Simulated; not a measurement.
# Cu3Cd3La3, a composed functional: a self-consistent calculation at fixed positions

Program: an electronic-structure code (development build), plane waves with its own PAW datasets. The cell is a known structure type with other elements put in, at an estimated volume. It was generated, and needn't be a real material.

## Input

Lengths are in Å, energies in eV and positions fractional. Keys for the starting density, mixing and convergence are left out.

```yaml
crystal:
  lattice:
    - [7.705872, 0.0, 0.0]
    - [-3.852936, 6.673485, 0.0]
    - [0.0, 0.0, 4.05207]
  atoms:
    - { symbol: Cu, position: [0.3333, 0.6667, 0.0] }
    - { symbol: Cu, position: [0.6667, 0.3333, 0.0] }
    - { symbol: Cd, position: [0.25, 0.0, 0.0] }
    - { symbol: Cd, position: [0.75, 0.75, 0.0] }
    - { symbol: Cd, position: [0.0, 0.25, 0.0] }
    - { symbol: Cu, position: [0.0, 0.0, 0.5] }
    - { symbol: La, position: [0.59, 0.0, 0.5] }
    - { symbol: La, position: [0.41, 0.41, 0.5] }
    - { symbol: La, position: [0.0, 0.59, 0.5] }
kpoints:
  mp_grid: { grid: [3, 3, 5], shift: [0.0, 0.0, 0.0] }
magnetization:
  spin_polarized: false
scf:
  occupations: { method: fermi_dirac }
  lower_state_search: "off"
hamiltonian:
  pseudopotentials: { kind: paw }
  xc: { exchange: r2scan, correlation: pbe }
basis:
  ecutwfc: 500
```

## Result

- Free energy: -63489.5112 eV per cell, -7054.3901 eV per atom (its zero depends on the PAW datasets)
- Energy extrapolated to zero smearing: -63489.4090 eV per cell
- Valence electrons: 150
- k-points at the start of the run: 12
- Spin: not polarised

Electrons near each atom are the smooth valence density's integral over a sphere (radii in Å: Cu 1.40, Cd 1.40, La 1.40). The spheres may overlap, only waves up to 11 Å⁻¹ are summed, and the values aren't ionic charges.

| Atom | Electrons |
|---|---|
| Cu 1 | 18.52 |
| Cu 2 | 18.52 |
| Cd 3 | 18.79 |
| Cd 4 | 18.79 |
| Cd 5 | 18.79 |
| Cu 6 | 18.49 |
| La 7 | 8.20 |
| La 8 | 8.20 |
| La 9 | 8.20 |

Long-wave Fourier components of the smooth valence density, as the integral over the cell of the density times exp(-iG·r), in electrons:

| h k l | d, Å | Re | Im |
|---|---|---|---|
| 1 0 0 | 6.673 | 12.3 | 0.00 |
| 0 1 0 | 6.673 | 12.3 | 0.00 |
| 1 -1 0 | 6.673 | 12.3 | 0.00 |
| 0 0 1 | 4.052 | 46.0 | 0.00 |
| 1 1 0 | 3.853 | 25.5 | -20.0 |
| 2 -1 0 | 3.853 | 25.5 | 20.0 |
| 1 -2 0 | 3.853 | 25.5 | -20.0 |
| 1 0 1 | 3.464 | -12.9 | 0.00 |
| 1 0 -1 | 3.464 | -12.9 | 0.00 |
| 0 1 1 | 3.464 | -12.9 | 0.00 |
| 0 1 -1 | 3.464 | -12.9 | 0.00 |
| 1 -1 1 | 3.464 | -13.0 | 0.00 |
| 1 -1 -1 | 3.464 | -13.0 | 0.00 |
| 2 0 0 | 3.337 | -5.82 | 0.00 |

This state isn't known to be the ground state.
